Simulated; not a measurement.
# BaTiO3, PBE: a self-consistent calculation at fixed positions

Program: an electronic-structure code (development build), plane waves with its own PAW datasets. The cell matches entry 9014756 of the Crystallography Open Database, at 1.037 times its volume per atom.

## Input

Lengths are in Å, energies in eV and positions fractional. Keys for the starting density, mixing and convergence are left out.

```yaml
crystal:
  lattice:
    - [4.05231293, 0.0, 0.0]
    - [0.0104645, 4.05230281, 0.0]
    - [0.0104645, 0.01044426, 4.05228257]
  atoms:
    - { symbol: Ba, position: [0.0, 0.0, 0.0] }
    - { symbol: Ti, position: [0.486, 0.486, 0.486] }
    - { symbol: O, position: [0.5084, 0.5084, 0.0185] }
    - { symbol: O, position: [0.0185, 0.5084, 0.5084] }
    - { symbol: O, position: [0.5084, 0.0185, 0.5084] }
kpoints:
  mp_grid: { grid: [5, 5, 5], shift: [0.0, 0.0, 0.0] }
magnetization:
  spin_polarized: false
scf:
  occupations: { method: fermi_dirac }
  lower_state_search: "off"
hamiltonian:
  pseudopotentials: { kind: paw }
  xc: pbe
basis:
  ecutwfc: 420
```

## Result

- Free energy: -10159.6198 eV per cell, -2031.9240 eV per atom (its zero depends on the PAW datasets)
- Energy extrapolated to zero smearing: -10159.6198 eV per cell
- Valence electrons: 40
- k-points at the start of the run: 19
- Spin: not polarised

Electrons near each atom are the smooth valence density's integral over a sphere (radii in Å: Ba 1.40, Ti 1.40, O 0.95). The spheres may overlap, only waves up to 11 Å⁻¹ are summed, and the values aren't ionic charges.

| Atom | Electrons |
|---|---|
| Ba 1 | 7.42 |
| Ti 2 | 11.74 |
| O 3 | 5.69 |
| O 4 | 5.69 |
| O 5 | 5.69 |

Long-wave Fourier components of the smooth valence density, as its integral over the cell times exp(-iG·r), in electrons:

| h k l | d, Å | Re | Im |
|---|---|---|---|
| 0 0 1 | 4.052 | -8.53 | -0.84 |
| 1 0 0 | 4.052 | -8.53 | -0.84 |
| 0 1 0 | 4.052 | -8.53 | -0.84 |
| 1 0 1 | 2.869 | 5.67 | 2.28 |
| 0 1 1 | 2.869 | 5.67 | 2.28 |
| 1 1 0 | 2.869 | 5.67 | 2.28 |
| 1 0 -1 | 2.862 | 5.66 | 0.00 |
| 1 -1 0 | 2.862 | 5.66 | 0.00 |
| 0 1 -1 | 2.862 | 5.66 | 0.00 |
| 1 1 1 | 2.346 | 7.12 | -4.01 |
| 1 -1 1 | 2.338 | 7.13 | -1.34 |
| 1 -1 -1 | 2.338 | 7.13 | 1.34 |
| 1 1 -1 | 2.338 | 7.13 | -1.34 |
| 0 0 2 | 2.026 | 14.9 | -0.54 |

This state isn't known to be the ground state.
